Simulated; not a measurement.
# Ni2Bi4, a composed functional: a self-consistent calculation at fixed positions

Program: an electronic-structure code (development build), plane waves with its own PAW datasets. The cell is strained, with displaced atoms. It was generated, and needn't be a real material.

## Input

Lengths are in Å, energies in eV and positions fractional. Keys for the starting density, mixing and convergence are left out.

```yaml
crystal:
  lattice:
    - [0.002156, 3.932399, 0.003672]
    - [6.224843, -1.962783, 0.007682]
    - [1.013574, -0.004357, -5.260003]
  atoms:
    - { symbol: Ni, position: [0.202417, 0.449827, 0.652016] }
    - { symbol: Ni, position: [0.836445, 0.558616, 0.345442] }
    - { symbol: Bi, position: [0.464839, 0.812943, 0.304662] }
    - { symbol: Bi, position: [0.615907, 0.148595, 0.714424] }
    - { symbol: Bi, position: [0.114466, 0.292442, 0.19736] }
    - { symbol: Bi, position: [0.848042, 0.670045, 0.847844] }
kpoints:
  mp_grid: { grid: [5, 3, 4], shift: [0.0, 0.5, 0.5] }
magnetization:
  spin_polarized: false
scf:
  occupations: { method: fermi_dirac }
  lower_state_search: "off"
hamiltonian:
  pseudopotentials: { kind: paw }
  xc:
    exchange: { pbe: { weight: 1.0, kappa: 0.997, mu: 0.2308 } }
    correlation: { pbe: { weight: 1.0, beta: 0.0444 } }
basis:
  ecutwfc: 420
```

## Result

- Free energy: -61464.7658 eV per cell, -10244.1276 eV per atom (its zero depends on the PAW datasets)
- Energy extrapolated to zero smearing: -61464.7179 eV per cell
- Valence electrons: 96
- k-points at the start of the run: 30
- Spin: not polarised

Electrons near each atom are the smooth valence density's integral over a sphere (radii in Å: Ni 1.38, Bi 1.40). The spheres may overlap, only waves up to 11 Å⁻¹ are summed, and the values aren't ionic charges.

| Atom | Electrons |
|---|---|
| Ni 1 | 17.90 |
| Ni 2 | 18.03 |
| Bi 3 | 13.02 |
| Bi 4 | 12.92 |
| Bi 5 | 12.91 |
| Bi 6 | 12.94 |

Long-wave Fourier components of the smooth valence density, as its integral over the cell times exp(-iG·r), in electrons:

| h k l | d, Å | Re | Im |
|---|---|---|---|
| 0 1 0 | 6.115 | -28.5 | 1.23 |
| 0 0 1 | 5.261 | -14.6 | -1.27 |
| 0 1 1 | 4.420 | 19.1 | 0.96 |
| 1 0 0 | 3.745 | 8.36 | 4.34 |
| 1 -1 0 | 3.742 | -8.97 | 6.10 |
| 0 1 -1 | 3.663 | 1.58 | -0.40 |
| 1 -1 -1 | 3.139 | 9.60 | -2.42 |
| 1 0 1 | 3.135 | 5.43 | -0.52 |
| 0 2 0 | 3.058 | 2.10 | -5.82 |
| 1 0 -1 | 2.974 | -1.41 | 5.28 |
| 1 -1 1 | 2.968 | 5.24 | -5.37 |
| 0 2 1 | 2.890 | -6.93 | 4.22 |
| 1 1 0 | 2.832 | -32.3 | -0.44 |
| 1 -2 0 | 2.828 | -20.7 | 1.76 |

This state isn't known to be the ground state.
